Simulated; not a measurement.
# LaSi3Ir, a composed functional: a self-consistent calculation at fixed positions

Program: an electronic-structure code (development build), plane waves with its own PAW datasets. The cell matches entry 1534501 of the Crystallography Open Database, at 1.039 times its volume per atom.

## Input

Lengths are in Å, energies in eV and positions fractional. Keys for the starting density, mixing and convergence are left out.

```yaml
crystal:
  lattice:
    - [0.0, 4.333081, 0.0]
    - [4.333081, 0.0, 0.0]
    - [2.16654, 2.16654, -4.978282]
  atoms:
    - { symbol: La, position: [0.0, 0.0, 0.0] }
    - { symbol: Si, position: [0.7615, 0.2615, 0.477] }
    - { symbol: Si, position: [0.2615, 0.7615, 0.477] }
    - { symbol: Ir, position: [0.6553, 0.6553, 0.6894] }
    - { symbol: Si, position: [0.4112, 0.4112, 0.1776] }
kpoints:
  mp_grid: { grid: [5, 5, 4], shift: [0.0, 0.0, 0.5] }
magnetization:
  spin_polarized: false
scf:
  occupations: { method: fermi_dirac }
  lower_state_search: "off"
hamiltonian:
  pseudopotentials: { kind: paw }
  xc: { exchange: r2scan, correlation: pbe }
basis:
  ecutwfc: 500
```

## Result

- Free energy: -20132.2748 eV per cell, -4026.4550 eV per atom (its zero depends on the PAW datasets)
- Energy extrapolated to zero smearing: -20132.2497 eV per cell
- Valence electrons: 40
- k-points at the start of the run: 30
- Spin: not polarised

Electrons near each atom are the smooth valence density's integral over a sphere (radii in Å: La 1.40, Si 1.40, Ir 1.40). The spheres may overlap, only waves up to 11 Å⁻¹ are summed, and the values aren't ionic charges.

| Atom | Electrons |
|---|---|
| La 1 | 8.20 |
| Si 2 | 3.56 |
| Si 3 | 3.56 |
| Ir 4 | 16.33 |
| Si 5 | 3.52 |

Long-wave Fourier components of the smooth valence density, as its integral over the cell times exp(-iG·r), in electrons:

| h k l | d, Å | Re | Im |
|---|---|---|---|
| 0 0 1 | 4.978 | -1.73 | 9.89 |
| 0 1 0 | 3.973 | -2.79 | 9.35 |
| 1 0 0 | 3.973 | -2.79 | 9.35 |
| 0 1 1 | 3.973 | -2.79 | -9.35 |
| 1 0 1 | 3.973 | -2.79 | -9.35 |
| 1 1 1 | 3.064 | 13.1 | 0.00 |
| 1 -1 0 | 3.064 | 13.1 | 0.00 |
| 0 1 2 | 2.635 | 11.6 | -1.10 |
| 0 1 -1 | 2.635 | 11.6 | 1.10 |
| 1 0 2 | 2.635 | 11.6 | -1.10 |
| 1 0 -1 | 2.635 | 11.6 | 1.10 |
| 1 1 0 | 2.609 | 1.33 | -7.49 |
| 1 1 2 | 2.609 | 1.33 | 7.49 |
| 1 -1 1 | 2.609 | 1.33 | 7.49 |

This state isn't known to be the ground state.
